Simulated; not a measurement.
# TbTl6Nb6, r2SCAN: a self-consistent calculation at fixed positions

Program: an electronic-structure code (development build), plane waves with its own PAW datasets. The cell is a known structure type with other elements put in, at an estimated volume. It was generated, and needn't be a real material.

## Input

Lengths are in Å, energies in eV and positions fractional. Keys for the starting density, mixing and convergence are left out.

```yaml
crystal:
  lattice:
    - [5.97851374, 0.0, 0.0]
    - [-2.98925636, 5.17754853, 0.0]
    - [0.0, 0.0, 9.8919773]
  atoms:
    - { symbol: Tb, position: [0.0, 0.0, 0.0] }
    - { symbol: Tl, position: [0.3333, 0.6667, 0.5] }
    - { symbol: Tl, position: [0.6666, 0.3333, 0.5] }
    - { symbol: Tl, position: [0.3333, 0.6667, 0.0] }
    - { symbol: Tl, position: [0.6666, 0.3333, 0.0] }
    - { symbol: Tl, position: [0.0, 0.0, 0.33003] }
    - { symbol: Tl, position: [0.0, 0.0, 0.66997] }
    - { symbol: Nb, position: [0.0, 0.5, 0.24932] }
    - { symbol: Nb, position: [0.5, 0.0, 0.24932] }
    - { symbol: Nb, position: [0.5, 0.5, 0.24932] }
    - { symbol: Nb, position: [0.5, 0.0, 0.75068] }
    - { symbol: Nb, position: [0.0, 0.5, 0.75068] }
    - { symbol: Nb, position: [0.5, 0.5, 0.75068] }
kpoints:
  mp_grid: { grid: [4, 4, 2], shift: [0.0, 0.0, 0.0] }
magnetization:
  spin_polarized: false
scf:
  occupations: { method: fermi_dirac }
  lower_state_search: standard
hamiltonian:
  pseudopotentials: { kind: paw }
  xc: r2scan
basis:
  ecutwfc: 500
```

## Result

- Free energy: -106082.1609 eV per cell, -8160.1662 eV per atom (its zero depends on the PAW datasets)
- Energy extrapolated to zero smearing: -106081.8794 eV per cell
- Valence electrons: 175
- k-points at the start of the run: 20 (the crystal's symmetry wasn't imposed)
- Spin: not polarised

Electrons near each atom are the smooth valence density's integral over a sphere (radii in Å: Tb 1.40, Tl 1.40, Nb 1.40). The spheres may overlap, only waves up to 11 Å⁻¹ are summed, and the values aren't ionic charges.

| Atom | Electrons |
|---|---|
| Tb 1 | 16.66 |
| Tl 2 | 11.45 |
| Tl 3 | 11.45 |
| Tl 4 | 11.50 |
| Tl 5 | 11.50 |
| Tl 6 | 11.39 |
| Tl 7 | 11.39 |
| Nb 8 | 11.17 |
| Nb 9 | 11.17 |
| Nb 10 | 11.17 |
| Nb 11 | 11.17 |
| Nb 12 | 11.17 |
| Nb 13 | 11.17 |

Long-wave Fourier components of the smooth valence density, as its integral over the cell times exp(-iG·r), in electrons:

| h k l | d, Å | Re | Im |
|---|---|---|---|
| 0 0 1 | 9.892 | 6.52 | 0.00 |
| 0 1 0 | 5.178 | -4.92 | 0.00 |
| 1 0 0 | 5.178 | -4.93 | -0.01 |
| 1 -1 0 | 5.178 | -4.93 | -0.01 |
| 0 0 2 | 4.946 | -15.2 | 0.00 |
| 0 1 1 | 4.587 | 5.37 | 0.00 |
| 0 1 -1 | 4.587 | 5.36 | 0.00 |
| 1 0 1 | 4.587 | 5.36 | 0.00 |
| 1 0 -1 | 4.587 | 5.37 | 0.00 |
| 1 -1 1 | 4.587 | 5.37 | 0.00 |
| 1 -1 -1 | 4.587 | 5.36 | 0.00 |
| 0 1 2 | 3.576 | 3.91 | 0.00 |
| 0 1 -2 | 3.576 | 3.91 | 0.00 |
| 1 0 2 | 3.576 | 3.90 | -0.01 |

This state isn't known to be the ground state.
